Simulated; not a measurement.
# NiSrOs2O5, LDA +U: a self-consistent calculation at fixed positions

Program: an electronic-structure code (development build), plane waves with its own PAW datasets. The cell is a known structure type with other elements put in, then strained and with its atoms displaced. It was generated, and needn't be a real material.

## Input

Lengths are in Å, energies in eV and positions fractional. Keys for the starting density, mixing and convergence are left out.

```yaml
crystal:
  lattice:
    - [0.13807, 5.255527, -0.069266]
    - [3.552695, 0.090055, -0.053336]
    - [1.925795, 2.740904, -5.318768]
  atoms:
    - { symbol: Ni, position: [0.539475, 0.446393, 0.977172] }
    - { symbol: Sr, position: [0.994475, 0.013834, 0.990132] }
    - { symbol: Os, position: [0.701529, 0.229318, 0.592232] }
    - { symbol: Os, position: [0.342049, 0.770664, 0.387203] }
    - { symbol: O, position: [0.062261, 0.338968, 0.380958] }
    - { symbol: O, position: [0.586353, 0.354607, 0.341611] }
    - { symbol: O, position: [0.874433, 0.721553, 0.640421] }
    - { symbol: O, position: [0.441759, 0.718005, 0.669904] }
    - { symbol: O, position: [0.476751, 0.953295, 0.031783] }
kpoints:
  mp_grid: { grid: [4, 5, 4], shift: [0.5, 0.0, 0.5] }
magnetization:
  spin_polarized: true
scf:
  occupations: { method: fermi_dirac }
hamiltonian:
  pseudopotentials: { kind: paw }
  xc: lda
  hubbard:
    projectors: all-electron-ortho-atomic
    sites:
      - { species: Ni, l: d, u: 6.54, j: 0.93 }
      - { species: Os, l: d, u: 4.51, j: 0.62 }
    double_counting: amf
basis:
  ecutwfc: 420
```

## Result

- Free energy: -34224.7171 eV per cell, -3802.7463 eV per atom (its zero depends on the PAW datasets)
- Energy extrapolated to zero smearing: -34224.6851 eV per cell
- Valence electrons: 90
- k-points at the start of the run: 40
- Spin: collinear
- Total spin moment of the cell: about 0.0 μB

Electrons near each atom are the smooth valence density's integral over a sphere (radii in Å: Ni 1.38, Sr 1.40, Os 1.40, O 0.95). The spheres may overlap, only waves up to 11 Å⁻¹ are summed, and the values aren't ionic charges. The spin moments are the program's own, from other spheres that don't overlap.

| Atom | Electrons | Spin moment, μB |
|---|---|---|
| Ni 1 | 18.74 | -0.21 |
| Sr 2 | 8.11 | 0.00 |
| Os 3 | 16.07 | -0.12 |
| Os 4 | 15.38 | 0.21 |
| O 5 | 5.88 | 0.03 |
| O 6 | 5.86 | 0.04 |
| O 7 | 5.76 | 0.00 |
| O 8 | 5.75 | 0.05 |
| O 9 | 5.97 | 0.04 |

Long-wave Fourier components of the smooth valence density, as its integral over the cell times exp(-iG·r), in electrons:

| h k l | d, Å | Re | Im |
|---|---|---|---|
| 0 0 1 | 5.254 | -5.14 | 0.99 |
| 1 0 1 | 4.744 | -20.6 | 0.54 |
| 1 0 0 | 4.650 | -24.9 | 7.30 |
| 0 1 1 | 3.392 | -1.91 | -3.23 |
| 0 1 0 | 3.332 | -8.31 | -2.18 |
| 1 1 1 | 3.012 | -1.99 | 2.93 |
| 1 0 2 | 2.948 | 4.83 | 1.39 |
| 1 0 -1 | 2.881 | 2.32 | 0.11 |
| 1 -1 0 | 2.872 | -3.71 | -3.23 |
| 1 1 2 | 2.658 | 21.7 | 6.97 |
| 0 0 2 | 2.627 | 19.7 | 3.46 |
| 2 0 1 | 2.625 | 19.5 | -7.40 |
| 1 1 0 | 2.570 | 24.5 | -4.49 |
| 1 -1 -1 | 2.531 | 18.0 | -11.8 |

This state isn't known to be the ground state.
